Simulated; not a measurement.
# In2Tb4, PBE: a self-consistent calculation at fixed positions

Program: an electronic-structure code (development build), plane waves with its own PAW datasets. The cell is strained, with displaced atoms. It was generated, and needn't be a real material.

## Input

Lengths are in Å, energies in eV and positions fractional. Keys for the starting density, mixing and convergence are left out.

```yaml
crystal:
  lattice:
    - [5.36044, -0.085937, -0.051393]
    - [-2.754644, 4.521985, 0.082589]
    - [-0.064337, 0.08224, 6.530612]
  atoms:
    - { symbol: In, position: [0.394805, 0.66994, 0.245054] }
    - { symbol: In, position: [0.713382, 0.347639, 0.755293] }
    - { symbol: Tb, position: [0.357973, 0.694829, 0.759201], spin: 6.0 }
    - { symbol: Tb, position: [0.663311, 0.341907, 0.282583], spin: -6.0 }
    - { symbol: Tb, position: [0.999925, 0.972831, 0.998689], spin: 6.0 }
    - { symbol: Tb, position: [0.010845, 0.003035, 0.501437], spin: -6.0 }
kpoints:
  mp_grid: { grid: [4, 4, 3], shift: [0.0, 0.5, 0.0] }
magnetization:
  spin_polarized: true
scf:
  occupations: { method: fermi_dirac, width: 0.029 }
hamiltonian:
  pseudopotentials: { kind: paw }
  xc: pbe
basis:
  ecutwfc: 420
```

## Result

- Free energy: -50971.8481 eV per cell, -8495.3080 eV per atom (its zero depends on the PAW datasets)
- Energy extrapolated to zero smearing: -50971.8231 eV per cell
- Valence electrons: 102
- k-points at the start of the run: 24
- Spin: collinear
- Total spin moment of the cell: about 0.0 μB

Electrons near each atom are the smooth valence density's integral over a sphere (radii in Å: In 1.40, Tb 1.40). The spheres may overlap, only waves up to 11 Å⁻¹ are summed, and the values aren't ionic charges. The spin moments are the program's own, from other spheres that don't overlap.

| Atom | Electrons | Spin moment, μB |
|---|---|---|
| In 1 | 11.68 | 0.00 |
| In 2 | 11.67 | 0.00 |
| Tb 3 | 16.85 | 5.88 |
| Tb 4 | 16.86 | -5.85 |
| Tb 5 | 16.82 | 5.94 |
| Tb 6 | 16.83 | -5.95 |

Long-wave Fourier components of the smooth valence density, as its integral over the cell times exp(-iG·r), in electrons:

| h k l | d, Å | Re | Im |
|---|---|---|---|
| 0 0 1 | 6.528 | -1.70 | 0.61 |
| 1 -1 0 | 4.664 | 7.05 | -1.54 |
| 1 0 0 | 4.533 | 2.32 | 3.77 |
| 0 1 0 | 4.476 | 5.58 | 4.35 |
| 1 -1 -1 | 3.849 | 7.99 | 7.33 |
| 1 -1 1 | 3.743 | -7.19 | -4.08 |
| 0 1 1 | 3.735 | -7.52 | 7.54 |
| 1 0 -1 | 3.729 | -6.59 | -5.59 |
| 1 0 1 | 3.718 | 7.93 | 1.83 |
| 0 1 -1 | 3.650 | 8.86 | 3.47 |
| 0 0 2 | 3.264 | -15.2 | 6.27 |
| 1 -1 -2 | 2.712 | 32.7 | -1.46 |
| 2 -1 0 | 2.679 | 52.4 | -11.2 |
| 0 1 2 | 2.669 | 39.6 | -3.33 |

A later search on this cell and these settings reached a state 2.3 meV per atom lower, so the state above isn't the ground state. An open f shell has many self-consistent states, and a run often ends in a higher one.
